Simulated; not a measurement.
# Mg2Cd6, PBE: a self-consistent calculation at fixed positions

Program: an electronic-structure code (development build), plane waves with its own PAW datasets. The cell matches entry 4123953 of the Crystallography Open Database, at 1.047 times its volume per atom.

## Input

Lengths are in Å, energies in eV and positions fractional. Keys for the starting density, mixing and convergence are left out.

```yaml
crystal:
  lattice:
    - [6.329367, 0.0, 0.0]
    - [-3.164684, 5.481394, 0.0]
    - [0.0, 0.0, 5.122488]
  atoms:
    - { symbol: Mg, position: [0.3333, 0.6667, 0.25] }
    - { symbol: Mg, position: [0.6666, 0.3333, 0.75] }
    - { symbol: Cd, position: [0.833, 0.666, 0.25] }
    - { symbol: Cd, position: [0.167, 0.833, 0.75] }
    - { symbol: Cd, position: [0.334, 0.167, 0.25] }
    - { symbol: Cd, position: [0.167, 0.334, 0.75] }
    - { symbol: Cd, position: [0.833, 0.167, 0.25] }
    - { symbol: Cd, position: [0.666, 0.833, 0.75] }
kpoints:
  mp_grid: { grid: [4, 4, 4], shift: [0.0, 0.0, 0.0] }
magnetization:
  spin_polarized: false
scf:
  occupations: { method: cold, width: 0.0388 }
  lower_state_search: "off"
hamiltonian:
  pseudopotentials: { kind: paw }
  xc: pbe
basis:
  ecutwfc: 420
```

## Result

- Free energy: -53374.9154 eV per cell, -6671.8644 eV per atom (its zero depends on the PAW datasets)
- Energy extrapolated to zero smearing: -53374.9156 eV per cell
- Valence electrons: 140
- k-points at the start of the run: 21
- Spin: not polarised

Electrons near each atom are the smooth valence density's integral over a sphere (radii in Å: Mg 1.40, Cd 1.40). The spheres may overlap, only waves up to 11 Å⁻¹ are summed, and the values aren't ionic charges.

| Atom | Electrons |
|---|---|
| Mg 1 | 8.80 |
| Mg 2 | 8.80 |
| Cd 3 | 18.72 |
| Cd 4 | 18.72 |
| Cd 5 | 18.72 |
| Cd 6 | 18.72 |
| Cd 7 | 18.72 |
| Cd 8 | 18.72 |

Long-wave Fourier components of the smooth valence density, as its integral over the cell times exp(-iG·r), in electrons:

| h k l | d, Å | Re | Im |
|---|---|---|---|
| 0 1 0 | 5.481 | 8.55 | 0.00 |
| 1 0 0 | 5.481 | 8.55 | 0.00 |
| 1 -1 0 | 5.481 | 8.55 | 0.00 |
| 0 1 1 | 3.743 | -13.2 | 0.00 |
| 0 1 -1 | 3.743 | 13.2 | 0.00 |
| 1 0 1 | 3.743 | 13.2 | 0.00 |
| 1 0 -1 | 3.743 | -13.2 | 0.00 |
| 1 -1 1 | 3.743 | -13.2 | 0.00 |
| 1 -1 -1 | 3.743 | 13.2 | 0.00 |
| 1 1 0 | 3.165 | -13.4 | 0.00 |
| 1 -2 0 | 3.165 | -13.4 | 0.00 |
| 2 -1 0 | 3.165 | -13.4 | 0.01 |
| 0 2 0 | 2.741 | -44.5 | 0.00 |
| 2 0 0 | 2.741 | -44.5 | 0.00 |

This state isn't known to be the ground state.
